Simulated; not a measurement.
# Pr6S6, a composed functional: a self-consistent calculation at fixed positions

Program: an electronic-structure code (development build), plane waves with its own PAW datasets. The cell is disordered. It was generated, and needn't be a real material.

## Input

Lengths are in Å, energies in eV and positions fractional. Keys for the starting density, mixing and convergence are left out.

```yaml
crystal:
  lattice:
    - [6.899133, -3.000016, -1.053759]
    - [0.146968, 5.793441, 0.333176]
    - [-0.868591, -0.19629, 8.260774]
  atoms:
    - { symbol: Pr, position: [0.09443, 0.241225, 0.43401] }
    - { symbol: Pr, position: [0.295922, 0.204459, 0.096263] }
    - { symbol: Pr, position: [0.885693, 0.633729, 0.562632] }
    - { symbol: Pr, position: [0.492025, 0.523115, 0.769052] }
    - { symbol: Pr, position: [0.864827, 0.115765, 0.794571] }
    - { symbol: Pr, position: [0.568889, 0.861536, 0.293537] }
    - { symbol: S, position: [0.741264, 0.622452, 0.104852] }
    - { symbol: S, position: [0.900498, 0.348674, 0.112899] }
    - { symbol: S, position: [0.267057, 0.981844, 0.753905] }
    - { symbol: S, position: [0.509446, 0.209571, 0.506029] }
    - { symbol: S, position: [0.235618, 0.656521, 0.935333] }
    - { symbol: S, position: [0.25689, 0.814525, 0.460949] }
kpoints:
  mp_grid: { grid: [3, 4, 3], shift: [0.0, 0.5, 0.5] }
magnetization:
  spin_polarized: false
scf:
  occupations: { method: gaussian, width: 0.1028 }
  lower_state_search: standard
hamiltonian:
  pseudopotentials: { kind: paw }
  xc: { exchange: r2scan, correlation: pbesol }
basis:
  ecutwfc: 500
```

## Result

- Free energy: -47206.2173 eV per cell, -3933.8514 eV per atom (its zero depends on the PAW datasets)
- Energy extrapolated to zero smearing: -47206.0750 eV per cell
- Valence electrons: 114
- k-points at the start of the run: 18
- Spin: not polarised

Electrons near each atom are the smooth valence density's integral over a sphere (radii in Å: Pr 1.40, S 1.32). The spheres may overlap, only waves up to 11 Å⁻¹ are summed, and the values aren't ionic charges.

| Atom | Electrons |
|---|---|
| Pr 1 | 10.43 |
| Pr 2 | 10.40 |
| Pr 3 | 10.46 |
| Pr 4 | 10.42 |
| Pr 5 | 10.40 |
| Pr 6 | 10.39 |
| S 7 | 5.31 |
| S 8 | 5.30 |
| S 9 | 5.39 |
| S 10 | 5.41 |
| S 11 | 5.33 |
| S 12 | 5.42 |

Long-wave Fourier components of the smooth valence density, as its integral over the cell times exp(-iG·r), in electrons:

| h k l | d, Å | Re | Im |
|---|---|---|---|
| 0 0 1 | 8.084 | -7.29 | 4.18 |
| 1 0 0 | 6.843 | -0.85 | -4.11 |
| 1 0 -1 | 5.936 | -3.11 | -5.64 |
| 0 1 0 | 5.362 | -0.51 | -5.54 |
| 1 -1 0 | 5.322 | 8.54 | 3.49 |
| 1 0 1 | 4.717 | -6.95 | 1.08 |
| 1 -1 -1 | 4.709 | 0.15 | 0.51 |
| 0 1 -1 | 4.597 | -1.92 | 0.29 |
| 0 1 1 | 4.350 | -4.09 | -9.42 |
| 1 -1 1 | 4.221 | 7.38 | 7.53 |
| 0 0 2 | 4.042 | 0.60 | -0.28 |
| 1 0 -2 | 3.892 | 7.53 | -6.97 |
| 1 1 0 | 3.605 | -7.16 | -13.2 |
| 2 -1 0 | 3.568 | -10.4 | 1.21 |

This state isn't known to be the ground state.
